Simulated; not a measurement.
# AuInF5, r2SCAN0: a self-consistent calculation at fixed positions

Program: an electronic-structure code (development build), plane waves with its own PAW datasets. The cell is a known structure type with other elements put in, at an estimated volume. It was generated, and needn't be a real material.

## Input

Lengths are in Å, energies in eV and positions fractional. Keys for the starting density, mixing and convergence are left out.

```yaml
crystal:
  lattice:
    - [0.0, 0.0, 3.7769]
    - [3.94364, -3.29287, 1.88845]
    - [3.94364, 3.29287, -1.88845]
  atoms:
    - { symbol: Au, position: [0.0, 0.0, 0.0] }
    - { symbol: In, position: [0.0, 0.5, 0.5] }
    - { symbol: F, position: [0.0, 0.742, 0.742] }
    - { symbol: F, position: [0.0, 0.258, 0.258] }
    - { symbol: F, position: [0.5, 0.5, 0.5] }
    - { symbol: F, position: [0.709, 0.791, 0.209] }
    - { symbol: F, position: [0.291, 0.209, 0.791] }
kpoints:
  mp_grid: { grid: [4, 2, 2], shift: [0, 0, 0] }
magnetization:
  spin_polarized: false
scf:
  occupations: { method: cold, width: 0.0183 }
hamiltonian:
  pseudopotentials: { kind: paw }
  xc: r2scan0
basis:
  ecutwfc: 500
```

## Result

The hybrid ran on the mesh above. Its free energy and density were then corrected to a 6×4×4 mesh, by adding the change that an r2SCAN run showed between the two meshes.

- Free energy: -22815.5534 eV per cell, -3259.3648 eV per atom (its zero depends on the PAW datasets)
- Valence electrons: 67
- k-points at the start of the run: 9
- Spin: not polarised

Electrons near each atom are the smooth valence density's integral over a sphere (radii in Å: Au 1.40, In 1.40, F 0.96). The spheres may overlap, only waves up to 11 Å⁻¹ are summed, and the values aren't ionic charges.

| Atom | Electrons |
|---|---|
| Au 1 | 17.64 |
| In 2 | 12.83 |
| F 3 | 6.83 |
| F 4 | 6.83 |
| F 5 | 6.93 |
| F 6 | 6.81 |
| F 7 | 6.81 |

Long-wave Fourier components of the smooth valence density, as its integral over the cell times exp(-iG·r), in electrons:

| h k l | d, Å | Re | Im |
|---|---|---|---|
| 0 0 1 | 5.055 | 1.61 | 0.00 |
| 0 1 0 | 5.055 | 1.61 | 0.00 |
| 0 1 1 | 3.944 | 29.2 | 0.00 |
| 1 0 -1 | 3.406 | -1.87 | 0.00 |
| 1 1 0 | 3.406 | -1.87 | 0.00 |
| 0 1 -1 | 3.293 | 27.7 | 0.00 |
| 1 0 0 | 3.276 | 23.2 | 0.00 |
| 1 1 -1 | 3.276 | 23.2 | 0.00 |
| 0 0 2 | 2.528 | 2.84 | 0.00 |
| 0 2 0 | 2.528 | 2.84 | 0.00 |
| 1 0 -2 | 2.520 | -0.95 | 0.00 |
| 1 1 1 | 2.520 | -0.95 | 0.00 |
| 1 2 0 | 2.520 | -0.95 | 0.00 |
| 1 -1 -1 | 2.520 | -0.95 | 0.00 |

This state isn't known to be the ground state.
